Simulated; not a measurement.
# Se4P2Tl2, r2SCAN: a self-consistent calculation at fixed positions

Program: an electronic-structure code (development build), plane waves with its own PAW datasets. The cell is a known structure type with other elements put in, at an estimated volume. It was generated, and needn't be a real material.

## Input

Lengths are in Å, energies in eV and positions fractional. Keys for the starting density, mixing and convergence are left out.

```yaml
crystal:
  lattice:
    - [4.085939, 0.0, 0.0]
    - [0.0, 4.398739, 0.0]
    - [0.0, 0.0, 11.72997]
  atoms:
    - { symbol: Se, position: [0.0, 0.5, 0.272] }
    - { symbol: Se, position: [0.5, 0.5, 0.772] }
    - { symbol: Se, position: [0.0, 0.5, 0.728] }
    - { symbol: Se, position: [0.5, 0.5, 0.228] }
    - { symbol: P, position: [0.0, 0.0, 0.0] }
    - { symbol: P, position: [0.5, 0.0, 0.5] }
    - { symbol: Tl, position: [0.5, 0.5, 0.0] }
    - { symbol: Tl, position: [0.0, 0.5, 0.5] }
kpoints:
  mp_grid: { grid: [5, 4, 2], shift: [0.5, 0.0, 0.5] }
magnetization:
  spin_polarized: false
scf:
  occupations: { method: fermi_dirac }
  lower_state_search: "off"
hamiltonian:
  pseudopotentials: { kind: paw }
  xc: r2scan
basis:
  ecutwfc: 500
```

## Result

- Free energy: -46339.0244 eV per cell, -5792.3780 eV per atom (its zero depends on the PAW datasets)
- Energy extrapolated to zero smearing: -46338.9112 eV per cell
- Valence electrons: 100
- k-points at the start of the run: 9
- Spin: not polarised

Electrons near each atom are the smooth valence density's integral over a sphere (radii in Å: Se 1.40, P 1.39, Tl 1.40). The spheres may overlap, only waves up to 11 Å⁻¹ are summed, and the values aren't ionic charges.

| Atom | Electrons |
|---|---|
| Se 1 | 15.63 |
| Se 2 | 15.63 |
| Se 3 | 15.63 |
| Se 4 | 15.63 |
| P 5 | 3.98 |
| P 6 | 3.98 |
| Tl 7 | 11.27 |
| Tl 8 | 11.27 |

Long-wave Fourier components of the smooth valence density, as its integral over the cell times exp(-iG·r), in electrons:

| h k l | d, Å | Re | Im |
|---|---|---|---|
| 0 0 2 | 5.865 | -25.6 | 0.00 |
| 0 1 0 | 4.399 | -64.7 | 0.00 |
| 1 0 1 | 3.858 | -18.7 | 0.00 |
| 1 0 -1 | 3.858 | -18.7 | 0.00 |
| 0 1 2 | 3.519 | 34.2 | 0.00 |
| 0 1 -2 | 3.519 | 34.2 | 0.00 |
| 0 0 4 | 2.933 | 53.0 | 0.00 |
| 1 1 1 | 2.901 | 22.3 | 0.00 |
| 1 1 -1 | 2.901 | 22.3 | 0.00 |
| 1 -1 1 | 2.901 | 22.3 | 0.00 |
| 1 -1 -1 | 2.901 | 22.3 | 0.00 |
| 1 0 3 | 2.825 | 6.81 | 0.00 |
| 1 0 -3 | 2.825 | 6.81 | 0.00 |
| 0 1 4 | 2.440 | -40.6 | 0.00 |

This state isn't known to be the ground state.
